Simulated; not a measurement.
# NaOCN, PBE: a self-consistent calculation at fixed positions

Program: an electronic-structure code (development build), plane waves with its own PAW datasets. The cell is strained, with displaced atoms. It was generated, and needn't be a real material.

## Input

Lengths are in Å, energies in eV and positions fractional. Keys for the starting density, mixing and convergence are left out.

```yaml
crystal:
  lattice:
    - [1.144691, -3.383668, -0.03444]
    - [0.012394, 1.87003, -3.103072]
    - [4.538157, 3.516896, 0.095348]
  atoms:
    - { symbol: Na, position: [0.504534, 0.508634, 0.502778] }
    - { symbol: O, position: [0.904425, 0.079464, 0.754584] }
    - { symbol: C, position: [0.016005, 0.017945, 0.979878] }
    - { symbol: "N", position: [0.073911, 0.919432, 0.234584] }
kpoints:
  mp_grid: { grid: [6, 6, 4], shift: [0.0, 0.0, 0.0] }
magnetization:
  spin_polarized: false
scf:
  occupations: { method: fermi_dirac }
  lower_state_search: "off"
hamiltonian:
  pseudopotentials: { kind: paw }
  xc: pbe
basis:
  ecutwfc: 420
```

## Result

- Free energy: -2689.0124 eV per cell, -672.2531 eV per atom (its zero depends on the PAW datasets)
- Energy extrapolated to zero smearing: -2689.0124 eV per cell
- Valence electrons: 24
- k-points at the start of the run: 76
- Spin: not polarised

Electrons near each atom are the smooth valence density's integral over a sphere (radii in Å: Na 1.40, O 0.95, C 1.06, N 1.02). The spheres may overlap, only waves up to 11 Å⁻¹ are summed, and the values aren't ionic charges.

| Atom | Electrons |
|---|---|
| Na 1 | 8.27 |
| O 2 | 5.99 |
| C 3 | 5.01 |
| N 4 | 4.93 |

Long-wave Fourier components of the smooth valence density, as its integral over the cell times exp(-iG·r), in electrons:

| h k l | d, Å | Re | Im |
|---|---|---|---|
| 0 0 1 | 5.340 | -4.15 | 1.36 |
| 0 1 0 | 3.128 | 2.50 | -0.35 |
| 1 0 0 | 3.060 | 2.20 | 0.96 |
| 1 -1 -1 | 3.043 | 2.48 | -0.79 |
| 1 0 -1 | 2.944 | 13.0 | -1.23 |
| 0 1 1 | 2.937 | 12.7 | 0.59 |
| 1 -1 0 | 2.877 | 12.3 | 1.34 |
| 0 0 2 | 2.670 | 0.93 | -0.28 |
| 0 1 -1 | 2.511 | 4.86 | -1.46 |
| 1 -1 -2 | 2.459 | 5.01 | -0.94 |
| 1 0 1 | 2.437 | 4.59 | 0.41 |
| 1 0 -2 | 2.270 | -9.26 | -1.14 |
| 0 1 2 | 2.237 | -9.20 | 0.98 |
| 1 -1 1 | 2.216 | -9.25 | 0.26 |

This state isn't known to be the ground state.
